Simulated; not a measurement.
# Hf5Eu, PBEsol: a self-consistent calculation at fixed positions

Program: an electronic-structure code (development build), plane waves with its own PAW datasets. The cell is a known structure type with other elements put in, at an estimated volume. It was generated, and needn't be a real material.

## Input

Lengths are in Å, energies in eV and positions fractional. Keys for the starting density, mixing and convergence are left out.

```yaml
crystal:
  lattice:
    - [5.760353, 0.0, 0.0]
    - [-2.880176, 4.988614, 0.0]
    - [0.0, 0.0, 4.726258]
  atoms:
    - { symbol: Hf, position: [0.3333, 0.6667, 0.0] }
    - { symbol: Hf, position: [0.6666, 0.3333, 0.0] }
    - { symbol: Eu, position: [0.0, 0.0, 0.0] }
    - { symbol: Hf, position: [0.5, 0.0, 0.5] }
    - { symbol: Hf, position: [0.5, 0.5, 0.5] }
    - { symbol: Hf, position: [0.0, 0.5, 0.5] }
kpoints:
  mp_grid: { grid: [4, 4, 4], shift: [0.0, 0.0, 0.5] }
magnetization:
  spin_polarized: false
scf:
  occupations: { method: fermi_dirac }
  lower_state_search: "off"
hamiltonian:
  pseudopotentials: { kind: paw }
  xc: pbesol
basis:
  ecutwfc: 420
```

## Result

- Free energy: -86645.6037 eV per cell, -14440.9340 eV per atom (its zero depends on the PAW datasets)
- Energy extrapolated to zero smearing: -86645.0699 eV per cell
- Valence electrons: 147
- k-points at the start of the run: 14
- Spin: not polarised

Electrons near each atom are the smooth valence density's integral over a sphere (radii in Å: Hf 1.40, Eu 1.40). The spheres may overlap, only waves up to 11 Å⁻¹ are summed, and the values aren't ionic charges.

| Atom | Electrons |
|---|---|
| Hf 1 | 24.27 |
| Hf 2 | 24.27 |
| Eu 3 | 14.76 |
| Hf 4 | 24.34 |
| Hf 5 | 24.34 |
| Hf 6 | 24.34 |

Long-wave Fourier components of the smooth valence density, as its integral over the cell times exp(-iG·r), in electrons:

| h k l | d, Å | Re | Im |
|---|---|---|---|
| 0 1 0 | 4.989 | -30.8 | 0.00 |
| 1 -1 0 | 4.989 | -30.8 | -0.01 |
| 1 0 0 | 4.989 | -30.8 | -0.01 |
| 0 0 1 | 4.726 | -8.64 | 0.00 |
| 0 1 1 | 3.431 | 10.8 | 0.00 |
| 0 1 -1 | 3.431 | 10.8 | 0.00 |
| 1 -1 1 | 3.431 | 10.8 | -0.01 |
| 1 -1 -1 | 3.431 | 10.8 | -0.01 |
| 1 0 1 | 3.431 | 10.8 | -0.01 |
| 1 0 -1 | 3.431 | 10.8 | -0.01 |
| 1 1 0 | 2.880 | 26.2 | 0.01 |
| 1 -2 0 | 2.880 | 26.2 | 0.01 |
| 2 -1 0 | 2.880 | 26.2 | 0.02 |
| 0 2 0 | 2.494 | 38.2 | 0.00 |

This state isn't known to be the ground state.
